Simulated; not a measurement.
# Yb, PBE: a self-consistent calculation at fixed positions

Program: an electronic-structure code (development build), plane waves with its own PAW datasets. The cell is a known structure type with other elements put in, then strained and with its atoms displaced. It was generated, and needn't be a real material.

## Input

Lengths are in Å, energies in eV and positions fractional. Keys for the starting density, mixing and convergence are left out.

```yaml
crystal:
  lattice:
    - [-2.072431, 2.020085, 2.001067]
    - [2.084249, -2.103476, 2.096276]
    - [2.126315, 2.15736, -2.084458]
  atoms:
    - { symbol: Yb, position: [0.885327, 0.887479, 0.929962] }
kpoints:
  mp_grid: { grid: [6, 6, 6], shift: [0.5, 0.0, 0.5] }
magnetization:
  spin_polarized: false
scf:
  occupations: { method: fermi_dirac }
  lower_state_search: "off"
hamiltonian:
  pseudopotentials: { kind: paw }
  xc: pbe
basis:
  ecutwfc: 420
```

## Result

- Free energy: -13795.0542 eV per cell, -13795.0542 eV per atom (its zero depends on the PAW datasets)
- Energy extrapolated to zero smearing: -13795.0137 eV per cell
- Valence electrons: 24
- k-points at the start of the run: 108
- Spin: not polarised

Electrons near each atom are the smooth valence density's integral over a sphere (radii in Å: Yb 1.40). The spheres may overlap, only waves up to 11 Å⁻¹ are summed, and the values aren't ionic charges.

| Atom | Electrons |
|---|---|
| Yb 1 | 21.99 |

Long-wave Fourier components of the smooth valence density, as its integral over the cell times exp(-iG·r), in electrons:

| h k l | d, Å | Re | Im |
|---|---|---|---|
| 0 0 1 | 3.003 | 14.9 | 6.99 |
| 0 1 -1 | 2.984 | 15.8 | 4.32 |
| 0 1 0 | 2.945 | 12.3 | 10.5 |
| 1 -1 0 | 2.926 | 16.2 | 0.22 |
| 1 0 -1 | 2.926 | 15.5 | 4.48 |
| 1 0 0 | 2.866 | 12.0 | 10.5 |
| 1 -1 -1 | 2.105 | 11.5 | -5.24 |
| 1 -1 1 | 2.087 | 11.3 | 5.51 |
| 1 1 -1 | 2.047 | 6.79 | 10.3 |
| 0 1 -2 | 1.738 | 9.94 | -1.74 |
| 1 0 -2 | 1.731 | 9.91 | -1.60 |
| 0 1 1 | 1.715 | 4.07 | 9.02 |
| 1 -2 1 | 1.712 | 9.56 | -2.48 |
| 1 1 -2 | 1.711 | 8.43 | 5.14 |

This state isn't known to be the ground state.
